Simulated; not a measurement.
# Ba2Ir2Ag2, HSE06: a self-consistent calculation at fixed positions

Program: an electronic-structure code (development build), plane waves with its own PAW datasets. The cell is a known structure type with other elements put in, at an estimated volume. It was generated, and needn't be a real material.

## Input

Lengths are in Å, energies in eV and positions fractional. Keys for the starting density, mixing and convergence are left out.

```yaml
crystal:
  lattice:
    - [2.187274, 3.788469, 0.0]
    - [-2.187274, 3.788469, 0.0]
    - [0.0, 0.0, 8.589525]
  atoms:
    - { symbol: Ba, position: [0.0, 0.0, 0.0], spin: 0.0 }
    - { symbol: Ba, position: [0.0, 0.0, 0.5], spin: 0.0 }
    - { symbol: Ir, position: [0.3333, 0.3334, 0.25], spin: 1.0 }
    - { symbol: Ir, position: [0.6666, 0.6667, 0.75], spin: 1.0 }
    - { symbol: Ag, position: [0.3333, 0.3334, 0.75], spin: 0.0 }
    - { symbol: Ag, position: [0.6666, 0.6667, 0.25], spin: 0.0 }
kpoints:
  mp_grid: { grid: [5, 5, 2], shift: [0, 0, 0] }
magnetization:
  spin_polarized: true
scf:
  occupations: { method: gaussian, width: 0.0709 }
hamiltonian:
  pseudopotentials: { kind: paw }
  xc: hse06
basis:
  ecutwfc: 420
```

## Result

- Free energy: -50968.5722 eV per cell, -8494.7620 eV per atom (its zero depends on the PAW datasets)
- Energy extrapolated to zero smearing: -50968.5703 eV per cell
- Valence electrons: 92
- k-points at the start of the run: 18
- Spin: collinear, with every site's spin moment under 0.01 μB

Electrons near each atom are the smooth valence density's integral over a sphere (radii in Å: Ba 1.40, Ir 1.40, Ag 1.40). The spheres may overlap, only waves up to 11 Å⁻¹ are summed, and the values aren't ionic charges.

| Atom | Electrons |
|---|---|
| Ba 1 | 7.42 |
| Ba 2 | 7.42 |
| Ir 3 | 16.08 |
| Ir 4 | 16.08 |
| Ag 5 | 18.42 |
| Ag 6 | 18.42 |

Long-wave Fourier components of the smooth valence density, as its integral over the cell times exp(-iG·r), in electrons:

| h k l | d, Å | Re | Im |
|---|---|---|---|
| 0 0 2 | 4.295 | -45.6 | 0.00 |
| 0 1 0 | 3.788 | -16.9 | 0.01 |
| 1 0 0 | 3.788 | -16.9 | -0.01 |
| 1 1 0 | 3.788 | -16.9 | 0.00 |
| 0 1 1 | 3.466 | 4.25 | 0.00 |
| 0 1 -1 | 3.466 | -4.25 | 0.00 |
| 1 0 1 | 3.466 | 4.25 | 0.00 |
| 1 0 -1 | 3.466 | -4.25 | 0.00 |
| 1 1 1 | 3.466 | -4.25 | 0.00 |
| 1 1 -1 | 3.466 | 4.25 | 0.00 |
| 0 1 2 | 2.841 | 27.7 | -0.01 |
| 0 1 -2 | 2.841 | 27.7 | -0.01 |
| 1 0 2 | 2.841 | 27.7 | 0.01 |
| 1 0 -2 | 2.841 | 27.7 | 0.01 |

This state isn't known to be the ground state.
